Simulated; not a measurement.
# Na2N4P2, r2SCAN: a self-consistent calculation at fixed positions

Program: an electronic-structure code (development build), plane waves with its own PAW datasets. The cell is strained, with displaced atoms. It was generated, and needn't be a real material.

## Input

Lengths are in Å, energies in eV and positions fractional. Keys for the starting density, mixing and convergence are left out.

```yaml
crystal:
  lattice:
    - [-2.428184, 2.406525, 3.39925]
    - [2.397633, -2.400729, 3.373344]
    - [2.431723, 2.404268, -3.395119]
  atoms:
    - { symbol: Na, position: [0.501039, 0.514369, 0.003415] }
    - { symbol: Na, position: [0.23982, 0.745138, 0.483466] }
    - { symbol: "N", position: [0.374004, 0.252498, 0.373009] }
    - { symbol: "N", position: [0.7538, 0.132321, 0.137004] }
    - { symbol: "N", position: [0.883353, 0.004094, 0.637189] }
    - { symbol: "N", position: [0.997395, 0.612473, 0.883115] }
    - { symbol: P, position: [0.012888, 0.020417, 0.026652] }
    - { symbol: P, position: [0.745842, 0.245659, 0.48916] }
kpoints:
  mp_grid: { grid: [5, 5, 5], shift: [0.5, 0.0, 0.0] }
magnetization:
  spin_polarized: false
scf:
  occupations: { method: gaussian, width: 0.0212 }
  lower_state_search: "off"
hamiltonian:
  pseudopotentials: { kind: paw }
  xc: r2scan
basis:
  ecutwfc: 500
```

## Result

- Free energy: -6040.2454 eV per cell, -755.0307 eV per atom (its zero depends on the PAW datasets)
- Energy extrapolated to zero smearing: -6040.2454 eV per cell
- Valence electrons: 48
- k-points at the start of the run: 63
- Spin: not polarised

Electrons near each atom are the smooth valence density's integral over a sphere (radii in Å: Na 1.40, N 1.02, P 1.39). The spheres may overlap, only waves up to 11 Å⁻¹ are summed, and the values aren't ionic charges.

| Atom | Electrons |
|---|---|
| Na 1 | 8.59 |
| Na 2 | 8.62 |
| N 3 | 5.62 |
| N 4 | 5.60 |
| N 5 | 5.47 |
| N 6 | 5.43 |
| P 7 | 8.30 |
| P 8 | 8.55 |

Long-wave Fourier components of the smooth valence density, as the integral over the cell of the density times exp(-iG·r), in electrons:

| h k l | d, Å | Re | Im |
|---|---|---|---|
| 1 0 -1 | 3.949 | -0.37 | 0.79 |
| 1 0 0 | 3.925 | -0.02 | -0.98 |
| 0 1 -1 | 3.919 | -1.50 | -0.26 |
| 0 1 0 | 3.915 | -1.34 | 0.63 |
| 0 0 1 | 3.411 | 0.19 | -1.51 |
| 1 -1 0 | 3.406 | -0.12 | 0.55 |
| 1 1 -1 | 3.386 | -0.71 | -0.56 |
| 1 -1 -1 | 2.415 | 7.95 | 0.11 |
| 2 0 -1 | 2.410 | 13.8 | -8.05 |
| 1 1 -2 | 2.409 | 12.9 | 7.24 |
| 1 -1 1 | 2.405 | 7.64 | 1.37 |
| 1 1 0 | 2.397 | 13.6 | 7.54 |
| 0 2 -1 | 2.392 | 14.0 | -10.1 |
| 1 0 -2 | 2.062 | -11.2 | -4.51 |

This state isn't known to be the ground state.
